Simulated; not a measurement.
# LiCs2F6Si, PBE: a self-consistent calculation at fixed positions

Program: an electronic-structure code (development build), plane waves with its own PAW datasets. The cell is a known structure type with other elements put in, at an estimated volume. It was generated, and needn't be a real material.

## Input

Lengths are in Å, energies in eV and positions fractional. Keys for the starting density, mixing and convergence are left out.

```yaml
crystal:
  lattice:
    - [3.120899, 5.405553, 0.0]
    - [-3.120899, 5.405553, 0.0]
    - [0.0, 0.0, 5.080138]
  atoms:
    - { symbol: Li, position: [0.0, 0.0, 0.5] }
    - { symbol: Cs, position: [0.3333, 0.3333, 0.2699] }
    - { symbol: Cs, position: [0.6666, 0.6667, 0.7301] }
    - { symbol: F, position: [0.1388, 0.1392, 0.7618] }
    - { symbol: F, position: [0.722, 0.1388, 0.7618] }
    - { symbol: F, position: [0.1392, 0.722, 0.7618] }
    - { symbol: F, position: [0.278, 0.8608, 0.2382] }
    - { symbol: F, position: [0.8608, 0.8612, 0.2382] }
    - { symbol: F, position: [0.8612, 0.278, 0.2382] }
    - { symbol: Si, position: [0.0, 0.0, 0.0] }
kpoints:
  mp_grid: { grid: [4, 4, 4], shift: [0.0, 0.0, 0.5] }
magnetization:
  spin_polarized: false
scf:
  occupations: { method: gaussian, width: 0.0857 }
  lower_state_search: "off"
hamiltonian:
  pseudopotentials: { kind: paw }
  xc: pbe
basis:
  ecutwfc: 420
```

## Result

- Free energy: -17041.9812 eV per cell, -1704.1981 eV per atom (its zero depends on the PAW datasets)
- Energy extrapolated to zero smearing: -17041.9699 eV per cell
- Valence electrons: 67
- k-points at the start of the run: 20
- Spin: not polarised

Electrons near each atom are the smooth valence density's integral over a sphere (radii in Å: Li 1.40, Cs 1.40, F 0.96, Si 1.40). The spheres may overlap, only waves up to 11 Å⁻¹ are summed, and the values aren't ionic charges.

| Atom | Electrons |
|---|---|
| Li 1 | 3.73 |
| Cs 2 | 6.70 |
| Cs 3 | 6.70 |
| F 4 | 6.71 |
| F 5 | 6.71 |
| F 6 | 6.71 |
| F 7 | 6.71 |
| F 8 | 6.71 |
| F 9 | 6.71 |
| Si 10 | 4.23 |

Long-wave Fourier components of the smooth valence density, as its integral over the cell times exp(-iG·r), in electrons:

| h k l | d, Å | Re | Im |
|---|---|---|---|
| 0 1 0 | 5.406 | 13.3 | 0.00 |
| 1 0 0 | 5.406 | 13.3 | 0.00 |
| 1 1 0 | 5.406 | 13.3 | 0.00 |
| 0 0 1 | 5.080 | 1.37 | 0.00 |
| 0 1 1 | 3.702 | 0.19 | 0.00 |
| 0 1 -1 | 3.702 | 1.63 | 0.00 |
| 1 0 1 | 3.702 | 0.19 | 0.00 |
| 1 0 -1 | 3.702 | 1.63 | 0.00 |
| 1 1 1 | 3.702 | 1.63 | 0.00 |
| 1 1 -1 | 3.702 | 0.19 | 0.00 |
| 1 2 0 | 3.121 | 1.12 | 0.05 |
| 1 -1 0 | 3.121 | 1.12 | 0.05 |
| 2 1 0 | 3.121 | 1.12 | -0.05 |
| 0 2 0 | 2.703 | -13.3 | 0.00 |

This state isn't known to be the ground state.
